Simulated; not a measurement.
# LaS2Rb, a composed functional: a self-consistent calculation at fixed positions

Program: an electronic-structure code (development build), plane waves with its own PAW datasets. The cell is a known structure type with other elements put in, at an estimated volume. It was generated, and needn't be a real material.

## Input

Lengths are in Å, energies in eV and positions fractional. Keys for the starting density, mixing and convergence are left out.

```yaml
crystal:
  lattice:
    - [2.133133, 3.694693, 0.0]
    - [-2.133133, 3.694693, 0.0]
    - [0.0, -2.463129, 7.647953]
  atoms:
    - { symbol: La, position: [0.5, 0.5, 0.5] }
    - { symbol: S, position: [0.2334, 0.2334, 0.7002] }
    - { symbol: S, position: [0.7666, 0.7666, 0.2998] }
    - { symbol: Rb, position: [0.0, 0.0, 0.0] }
kpoints:
  mp_grid: { grid: [3, 3, 2], shift: [0, 0, 0] }
magnetization:
  spin_polarized: false
scf:
  occupations: { method: gaussian, width: 0.0319 }
hamiltonian:
  pseudopotentials: { kind: paw }
  xc:
    exchange: pbe
    correlation: pbe
    exx: [{ coeff: 0.247, omega: 0.481 }, { coeff: 0.077 }]
basis:
  ecutwfc: 420
```

## Result

The hybrid ran on the mesh above. Its free energy and density were then corrected to a 5×5×3 mesh, by adding the change that a PBE run showed between the two meshes.

- Free energy: -11336.9993 eV per cell, -2834.2498 eV per atom (its zero depends on the PAW datasets)
- Valence electrons: 32
- k-points at the start of the run: 8
- Spin: not polarised

Electrons near each atom are the smooth valence density's integral over a sphere (radii in Å: La 1.40, S 1.32, Rb 1.40). The spheres may overlap, only waves up to 11 Å⁻¹ are summed, and the values aren't ionic charges.

| Atom | Electrons |
|---|---|
| La 1 | 8.12 |
| S 2 | 5.39 |
| S 3 | 5.39 |
| Rb 4 | 7.47 |

Long-wave Fourier components of the smooth valence density, as its integral over the cell times exp(-iG·r), in electrons:

| h k l | d, Å | Re | Im |
|---|---|---|---|
| 0 0 1 | 7.648 | -4.71 | 0.00 |
| 0 0 2 | 3.824 | 4.81 | 0.00 |
| 0 1 0 | 3.648 | 0.72 | 0.00 |
| 1 0 0 | 3.648 | 0.72 | 0.00 |
| 1 1 -1 | 3.648 | 0.72 | 0.00 |
| 0 1 -1 | 3.517 | 3.29 | 0.00 |
| 1 0 -1 | 3.517 | 3.29 | 0.00 |
| 1 1 0 | 3.517 | 3.29 | 0.00 |
| 0 1 1 | 3.106 | 13.9 | 0.00 |
| 1 0 1 | 3.106 | 13.9 | 0.00 |
| 1 1 -2 | 3.106 | 13.9 | 0.00 |
| 0 1 -2 | 2.878 | 2.73 | 0.00 |
| 1 0 -2 | 2.878 | 2.73 | 0.00 |
| 1 1 1 | 2.878 | 2.73 | 0.00 |

This state isn't known to be the ground state.
